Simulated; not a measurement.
# Ce2Si2Os2, BLYP: a self-consistent calculation at fixed positions

Program: an electronic-structure code (development build), plane waves with its own PAW datasets. The cell is strained, with displaced atoms. It was generated, and needn't be a real material.

## Input

Lengths are in Å, energies in eV and positions fractional. Keys for the starting density, mixing and convergence are left out.

```yaml
crystal:
  lattice:
    - [4.092681, 0.043008, 0.053136]
    - [0.043008, 4.217324, -0.03892]
    - [0.088704, -0.064973, 7.1062]
  atoms:
    - { symbol: Ce, position: [0.224375, 0.224747, 0.706614] }
    - { symbol: Ce, position: [0.778091, 0.787319, 0.305421] }
    - { symbol: Si, position: [0.252903, 0.270661, 0.193751] }
    - { symbol: Si, position: [0.791656, 0.748791, 0.8294] }
    - { symbol: Os, position: [0.761975, 0.215302, 0.004171] }
    - { symbol: Os, position: [0.273135, 0.773992, 0.979455] }
kpoints:
  mp_grid: { grid: [5, 4, 3], shift: [0.0, 0.5, 0.5] }
magnetization:
  spin_polarized: false
scf:
  occupations: { method: gaussian, width: 0.0266 }
  lower_state_search: "off"
hamiltonian:
  pseudopotentials: { kind: paw }
  xc: blyp
basis:
  ecutwfc: 420
```

## Result

- Free energy: -37289.0212 eV per cell, -6214.8369 eV per atom (its zero depends on the PAW datasets)
- Energy extrapolated to zero smearing: -37289.0188 eV per cell
- Valence electrons: 64
- k-points at the start of the run: 30
- Spin: not polarised

Electrons near each atom are the smooth valence density's integral over a sphere (radii in Å: Ce 1.40, Si 1.40, Os 1.40). The spheres may overlap, only waves up to 11 Å⁻¹ are summed, and the values aren't ionic charges.

| Atom | Electrons |
|---|---|
| Ce 1 | 9.57 |
| Ce 2 | 9.46 |
| Si 3 | 3.76 |
| Si 4 | 4.28 |
| Os 5 | 15.29 |
| Os 6 | 15.31 |

Long-wave Fourier components of the smooth valence density, as its integral over the cell times exp(-iG·r), in electrons:

| h k l | d, Å | Re | Im |
|---|---|---|---|
| 0 0 1 | 7.104 | 25.4 | 1.53 |
| 0 1 0 | 4.216 | 6.91 | 0.05 |
| 1 0 0 | 4.091 | 2.08 | -0.02 |
| 0 1 -1 | 3.656 | -3.34 | -0.06 |
| 0 1 1 | 3.596 | 9.62 | -0.15 |
| 1 0 1 | 3.585 | 8.72 | 0.09 |
| 0 0 2 | 3.552 | 8.74 | 3.27 |
| 1 0 -1 | 3.506 | -10.8 | -0.19 |
| 1 1 0 | 2.967 | 7.09 | -0.50 |
| 1 -1 0 | 2.906 | -6.65 | 2.62 |
| 1 1 1 | 2.743 | 20.5 | -0.61 |
| 0 1 -2 | 2.742 | 9.84 | -0.17 |
| 1 1 -1 | 2.733 | 14.7 | -1.91 |
| 1 -1 1 | 2.719 | -17.1 | 1.42 |

This state isn't known to be the ground state.
